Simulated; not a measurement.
# Ba2PdO3, r2SCAN: a self-consistent calculation at fixed positions

Program: an electronic-structure code (development build), plane waves with its own PAW datasets. The cell is strained, with displaced atoms. It was generated, and needn't be a real material.

## Input

Lengths are in Å, energies in eV and positions fractional. Keys for the starting density, mixing and convergence are left out.

```yaml
crystal:
  lattice:
    - [0.029093, -0.02014, 3.925222]
    - [-0.081926, -4.184245, 0.02142]
    - [6.791535, 2.236075, -1.922756]
  atoms:
    - { symbol: Ba, position: [0.342782, 0.317206, 0.717459] }
    - { symbol: Ba, position: [0.605659, 0.603081, 0.272301] }
    - { symbol: Pd, position: [0.972938, 0.005285, 0.983925] }
    - { symbol: O, position: [0.971644, 0.519767, 0.032907] }
    - { symbol: O, position: [0.162687, 0.147112, 0.300196] }
    - { symbol: O, position: [0.881109, 0.786958, 0.681317] }
kpoints:
  mp_grid: { grid: [5, 5, 3], shift: [0.0, 0.0, 0.0] }
magnetization:
  spin_polarized: false
scf:
  occupations: { method: fermi_dirac, width: 0.0906 }
  lower_state_search: "off"
hamiltonian:
  pseudopotentials: { kind: paw }
  xc: r2scan
basis:
  ecutwfc: 500
```

## Result

- Free energy: -20625.1299 eV per cell, -3437.5217 eV per atom (its zero depends on the PAW datasets)
- Energy extrapolated to zero smearing: -20625.1271 eV per cell
- Valence electrons: 56
- k-points at the start of the run: 38
- Spin: not polarised

Electrons near each atom are the smooth valence density's integral over a sphere (radii in Å: Ba 1.40, Pd 1.40, O 0.95). The spheres may overlap, only waves up to 11 Å⁻¹ are summed, and the values aren't ionic charges.

| Atom | Electrons |
|---|---|
| Ba 1 | 7.37 |
| Ba 2 | 7.43 |
| Pd 3 | 17.37 |
| O 4 | 5.66 |
| O 5 | 5.58 |
| O 6 | 5.61 |

Long-wave Fourier components of the smooth valence density, as its integral over the cell times exp(-iG·r), in electrons:

| h k l | d, Å | Re | Im |
|---|---|---|---|
| 0 0 1 | 6.761 | 15.0 | 0.05 |
| 0 1 -1 | 4.040 | 8.92 | -2.80 |
| 0 1 0 | 3.951 | 6.71 | -0.46 |
| 1 0 0 | 3.785 | 18.1 | 1.22 |
| 1 0 -1 | 3.754 | 17.1 | 1.08 |
| 0 0 2 | 3.380 | 1.64 | -0.68 |
| 0 1 -2 | 3.128 | 4.68 | -3.80 |
| 0 1 1 | 3.007 | 4.37 | 1.57 |
| 1 0 1 | 2.982 | 12.5 | 4.76 |
| 1 0 -2 | 2.938 | 12.2 | 4.92 |
| 1 1 -1 | 2.877 | 21.6 | 1.70 |
| 1 -1 0 | 2.847 | 20.9 | -2.48 |
| 1 1 -2 | 2.663 | 3.23 | -2.81 |
| 1 -1 1 | 2.660 | 4.21 | 3.05 |

This state isn't known to be the ground state.
